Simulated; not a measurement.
# Ca2Cu2F8, a composed functional: a self-consistent calculation at fixed positions

Program: an electronic-structure code (development build), plane waves with its own PAW datasets. The cell is disordered. It was generated, and needn't be a real material.

## Input

Lengths are in Å, energies in eV and positions fractional. Keys for the starting density, mixing and convergence are left out.

```yaml
crystal:
  lattice:
    - [5.790509, 0.586226, -0.507492]
    - [-0.201925, 4.342631, -3.66387]
    - [0.593318, 1.526296, 5.270068]
  atoms:
    - { symbol: Ca, position: [0.679772, 0.512692, 0.801344] }
    - { symbol: Ca, position: [0.494372, 0.206183, 0.182746] }
    - { symbol: Cu, position: [0.012898, 0.098689, 0.985566] }
    - { symbol: Cu, position: [0.376671, 0.974312, 0.586502] }
    - { symbol: F, position: [0.231077, 0.508798, 0.840583] }
    - { symbol: F, position: [0.053793, 0.360103, 0.449028] }
    - { symbol: F, position: [0.19597, 0.638894, 0.59944] }
    - { symbol: F, position: [0.884995, 0.762358, 0.384204] }
    - { symbol: F, position: [0.006748, 0.740231, 0.072072] }
    - { symbol: F, position: [0.034272, 0.038295, 0.416352] }
    - { symbol: F, position: [0.135606, 0.500028, 0.160112] }
    - { symbol: F, position: [0.736989, 0.921015, 0.713178] }
kpoints:
  mp_grid: { grid: [3, 4, 4], shift: [0.0, 0.5, 0.0] }
magnetization:
  spin_polarized: false
scf:
  occupations: { method: cold, width: 0.0156 }
  lower_state_search: "off"
hamiltonian:
  pseudopotentials: { kind: paw }
  xc: { exchange: { b88: 0.59, rpw86: 0.41 }, correlation: lyp }
basis:
  ecutwfc: 420
```

## Result

- Free energy: -23428.1594 eV per cell, -1952.3466 eV per atom (its zero depends on the PAW datasets)
- Energy extrapolated to zero smearing: -23428.1594 eV per cell
- Valence electrons: 114
- k-points at the start of the run: 24
- Spin: not polarised

Electrons near each atom are the smooth valence density's integral over a sphere (radii in Å: Ca 1.40, Cu 1.40, F 0.96). The spheres may overlap, only waves up to 11 Å⁻¹ are summed, and the values aren't ionic charges.

| Atom | Electrons |
|---|---|
| Ca 1 | 8.25 |
| Ca 2 | 8.35 |
| Cu 3 | 18.08 |
| Cu 4 | 18.10 |
| F 5 | 6.61 |
| F 6 | 6.60 |
| F 7 | 6.61 |
| F 8 | 6.58 |
| F 9 | 6.67 |
| F 10 | 6.59 |
| F 11 | 6.63 |
| F 12 | 6.64 |

Long-wave Fourier components of the smooth valence density, as its integral over the cell times exp(-iG·r), in electrons:

| h k l | d, Å | Re | Im |
|---|---|---|---|
| 1 0 0 | 5.785 | 24.5 | -17.4 |
| 0 1 0 | 5.147 | 16.2 | 0.80 |
| 0 0 1 | 5.013 | -2.64 | 8.41 |
| 0 1 -1 | 4.697 | -0.17 | -14.5 |
| 1 1 0 | 4.120 | -5.30 | 3.06 |
| 1 0 1 | 3.992 | 14.6 | -6.17 |
| 1 1 -1 | 3.691 | 5.57 | 5.52 |
| 1 -1 0 | 3.619 | 1.79 | 0.85 |
| 1 0 -1 | 3.614 | 14.3 | 20.7 |
| 1 -1 1 | 3.603 | 11.7 | 2.02 |
| 0 1 1 | 3.018 | -14.6 | -7.62 |
| 2 0 0 | 2.893 | 15.8 | -2.90 |
| 1 1 1 | 2.840 | 28.0 | 10.2 |
| 0 2 -1 | 2.813 | -2.41 | -41.8 |

This state isn't known to be the ground state.
